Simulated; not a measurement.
# Pd3Bi3Y3, r2SCAN: a self-consistent calculation at fixed positions

Program: an electronic-structure code (development build), plane waves with its own PAW datasets. The cell is a known structure type with other elements put in, then strained and with its atoms displaced. It was generated, and needn't be a real material.

## Input

Lengths are in Å, energies in eV and positions fractional. Keys for the starting density, mixing and convergence are left out.

```yaml
crystal:
  lattice:
    - [3.849202, 6.837576, 0.003358]
    - [-3.842309, 6.833597, -0.028651]
    - [0.015496, -0.00707, 3.801866]
  atoms:
    - { symbol: Pd, position: [0.016921, 0.998007, 0.458092] }
    - { symbol: Bi, position: [0.220985, 0.787455, 0.016295] }
    - { symbol: Bi, position: [0.756044, 0.003679, 0.011478] }
    - { symbol: Bi, position: [0.959914, 0.278516, 0.04651] }
    - { symbol: Pd, position: [0.33662, 0.338805, 0.025678] }
    - { symbol: Pd, position: [0.6739, 0.653679, 0.015568] }
    - { symbol: "Y", position: [0.585339, 0.42382, 0.428535] }
    - { symbol: "Y", position: [0.420422, 0.981082, 0.527802] }
    - { symbol: "Y", position: [0.988845, 0.58772, 0.522532] }
kpoints:
  mp_grid: { grid: [3, 3, 5], shift: [0.5, 0.5, 0.5] }
magnetization:
  spin_polarized: false
scf:
  occupations: { method: fermi_dirac }
  lower_state_search: "off"
hamiltonian:
  pseudopotentials: { kind: paw }
  xc: r2scan
basis:
  ecutwfc: 500
```

## Result

- Free energy: -69773.8343 eV per cell, -7752.6483 eV per atom (its zero depends on the PAW datasets)
- Energy extrapolated to zero smearing: -69773.7499 eV per cell
- Valence electrons: 132
- k-points at the start of the run: 23
- Spin: not polarised

Electrons near each atom are the smooth valence density's integral over a sphere (radii in Å: Pd 1.40, Bi 1.40, Y 1.40). The spheres may overlap, only waves up to 11 Å⁻¹ are summed, and the values aren't ionic charges.

| Atom | Electrons |
|---|---|
| Pd 1 | 17.91 |
| Bi 2 | 13.24 |
| Bi 3 | 13.06 |
| Bi 4 | 13.18 |
| Pd 5 | 17.31 |
| Pd 6 | 17.52 |
| Y 7 | 8.93 |
| Y 8 | 8.82 |
| Y 9 | 8.85 |

Long-wave Fourier components of the smooth valence density, as the integral over the cell of the density times exp(-iG·r), in electrons:

| h k l | d, Å | Re | Im |
|---|---|---|---|
| 1 1 0 | 6.835 | 9.46 | -3.68 |
| 1 0 0 | 6.706 | 8.82 | 3.16 |
| 0 1 0 | 6.700 | 5.13 | 0.95 |
| 2 1 0 | 3.922 | 27.0 | -9.93 |
| 1 2 0 | 3.919 | 27.5 | 6.90 |
| 1 -1 0 | 3.846 | 20.0 | -0.26 |
| 0 0 1 | 3.802 | 24.0 | -12.5 |
| 2 2 0 | 3.418 | 0.11 | -3.25 |
| 2 0 0 | 3.353 | 1.54 | 0.56 |
| 0 2 0 | 3.350 | 6.96 | 7.59 |
| 1 1 -1 | 3.328 | -7.71 | 9.01 |
| 0 1 -1 | 3.319 | -8.67 | -2.34 |
| 1 1 1 | 3.317 | -10.7 | -4.93 |
| 1 0 1 | 3.315 | -9.34 | 1.52 |

This state isn't known to be the ground state.
